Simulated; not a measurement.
# Cd2Se2, a composed functional: a self-consistent calculation at fixed positions

Program: an electronic-structure code (development build), plane waves with its own PAW datasets. The cell is a known structure type with other elements put in, at an estimated volume. It was generated, and needn't be a real material.

## Input

Lengths are in Å, energies in eV and positions fractional. Keys for the starting density, mixing and convergence are left out.

```yaml
crystal:
  lattice:
    - [2.167209, 3.753714, 0.0]
    - [-2.167209, 3.753714, 0.0]
    - [0.0, 0.0, 7.074825]
  atoms:
    - { symbol: Cd, position: [0.33333, 0.33334, 0.0] }
    - { symbol: Cd, position: [0.66666, 0.66667, 0.5] }
    - { symbol: Se, position: [0.33333, 0.33334, 0.385] }
    - { symbol: Se, position: [0.66666, 0.66667, 0.885] }
kpoints:
  mp_grid: { grid: [5, 5, 3], shift: [0.0, 0.0, 0.0] }
magnetization:
  spin_polarized: false
scf:
  occupations: { method: fermi_dirac }
  lower_state_search: "off"
hamiltonian:
  pseudopotentials: { kind: paw }
  xc: { exchange: pbe, correlation: pbe }
basis:
  ecutwfc: 420
```

## Result

- Free energy: -27449.5363 eV per cell, -6862.3841 eV per atom (its zero depends on the PAW datasets)
- Energy extrapolated to zero smearing: -27449.5353 eV per cell
- Valence electrons: 72
- k-points at the start of the run: 10
- Spin: not polarised

Electrons near each atom are the smooth valence density's integral over a sphere (radii in Å: Cd 1.40, Se 1.40). The spheres may overlap, only waves up to 11 Å⁻¹ are summed, and the values aren't ionic charges.

| Atom | Electrons |
|---|---|
| Cd 1 | 18.74 |
| Cd 2 | 18.74 |
| Se 3 | 15.07 |
| Se 4 | 15.07 |

Long-wave Fourier components of the smooth valence density, as its integral over the cell times exp(-iG·r), in electrons:

| h k l | d, Å | Re | Im |
|---|---|---|---|
| 0 1 0 | 3.754 | -27.6 | 0.00 |
| 1 1 0 | 3.754 | -27.6 | 0.00 |
| 1 0 0 | 3.754 | -27.6 | 0.00 |
| 0 0 2 | 3.537 | 32.6 | 23.8 |
| 0 1 1 | 3.316 | -13.3 | -9.69 |
| 0 1 -1 | 3.316 | 13.3 | -9.69 |
| 1 1 1 | 3.316 | 13.3 | 9.69 |
| 1 1 -1 | 3.316 | -13.3 | 9.69 |
| 1 0 1 | 3.316 | -13.3 | -9.69 |
| 1 0 -1 | 3.316 | 13.3 | -9.69 |
| 0 1 2 | 2.574 | -13.2 | -9.66 |
| 0 1 -2 | 2.574 | -13.2 | 9.66 |
| 1 0 2 | 2.574 | -13.2 | -9.66 |
| 1 0 -2 | 2.574 | -13.2 | 9.66 |

This state isn't known to be the ground state.
